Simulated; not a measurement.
# LaBrSe2O4, r2SCAN: a self-consistent calculation at fixed positions

Program: an electronic-structure code (development build), plane waves with its own PAW datasets. The cell is a known structure type with other elements put in, at an estimated volume. It was generated, and needn't be a real material.

## Input

Lengths are in Å, energies in eV and positions fractional. Keys for the starting density, mixing and convergence are left out.

```yaml
crystal:
  lattice:
    - [3.778942, 0.0, 0.0]
    - [0.0, 3.778942, 0.0]
    - [0.0, 0.0, 8.923408]
  atoms:
    - { symbol: La, position: [0.0, 0.0, 0.0] }
    - { symbol: Br, position: [0.0, 0.0, 0.5] }
    - { symbol: Se, position: [0.5, 0.5, 0.7277] }
    - { symbol: Se, position: [0.5, 0.5, 0.2723] }
    - { symbol: O, position: [0.5, 0.0, 0.85] }
    - { symbol: O, position: [0.0, 0.5, 0.85] }
    - { symbol: O, position: [0.5, 0.0, 0.15] }
    - { symbol: O, position: [0.0, 0.5, 0.15] }
kpoints:
  mp_grid: { grid: [5, 5, 2], shift: [0.5, 0.5, 0.0] }
magnetization:
  spin_polarized: false
scf:
  occupations: { method: fermi_dirac }
  lower_state_search: "off"
hamiltonian:
  pseudopotentials: { kind: paw }
  xc: r2scan
basis:
  ecutwfc: 500
```

## Result

- Free energy: -22284.7900 eV per cell, -2785.5988 eV per atom (its zero depends on the PAW datasets)
- Energy extrapolated to zero smearing: -22284.7508 eV per cell
- Valence electrons: 74
- k-points at the start of the run: 12
- Spin: not polarised

Electrons near each atom are the smooth valence density's integral over a sphere (radii in Å: La 1.40, Br 1.40, Se 1.40, O 0.95). The spheres may overlap, only waves up to 11 Å⁻¹ are summed, and the values aren't ionic charges.

| Atom | Electrons |
|---|---|
| La 1 | 8.64 |
| Br 2 | 5.98 |
| Se 3 | 14.62 |
| Se 4 | 14.62 |
| O 5 | 5.64 |
| O 6 | 5.64 |
| O 7 | 5.64 |
| O 8 | 5.64 |

Long-wave Fourier components of the smooth valence density, as its integral over the cell times exp(-iG·r), in electrons:

| h k l | d, Å | Re | Im |
|---|---|---|---|
| 0 0 1 | 8.923 | 12.7 | 0.00 |
| 0 0 2 | 4.462 | -19.9 | 0.00 |
| 0 1 0 | 3.779 | -14.3 | 0.00 |
| 1 0 0 | 3.779 | -14.3 | 0.00 |
| 0 1 1 | 3.480 | 4.83 | 0.00 |
| 0 1 -1 | 3.480 | 4.83 | 0.00 |
| 1 0 1 | 3.480 | 4.83 | 0.00 |
| 1 0 -1 | 3.480 | 4.83 | 0.00 |
| 0 0 3 | 2.974 | -7.21 | 0.00 |
| 0 1 2 | 2.884 | 26.4 | 0.00 |
| 0 1 -2 | 2.884 | 26.4 | 0.00 |
| 1 0 2 | 2.884 | 26.4 | 0.00 |
| 1 0 -2 | 2.884 | 26.4 | 0.00 |
| 1 1 0 | 2.672 | 8.93 | 0.00 |

This state isn't known to be the ground state.
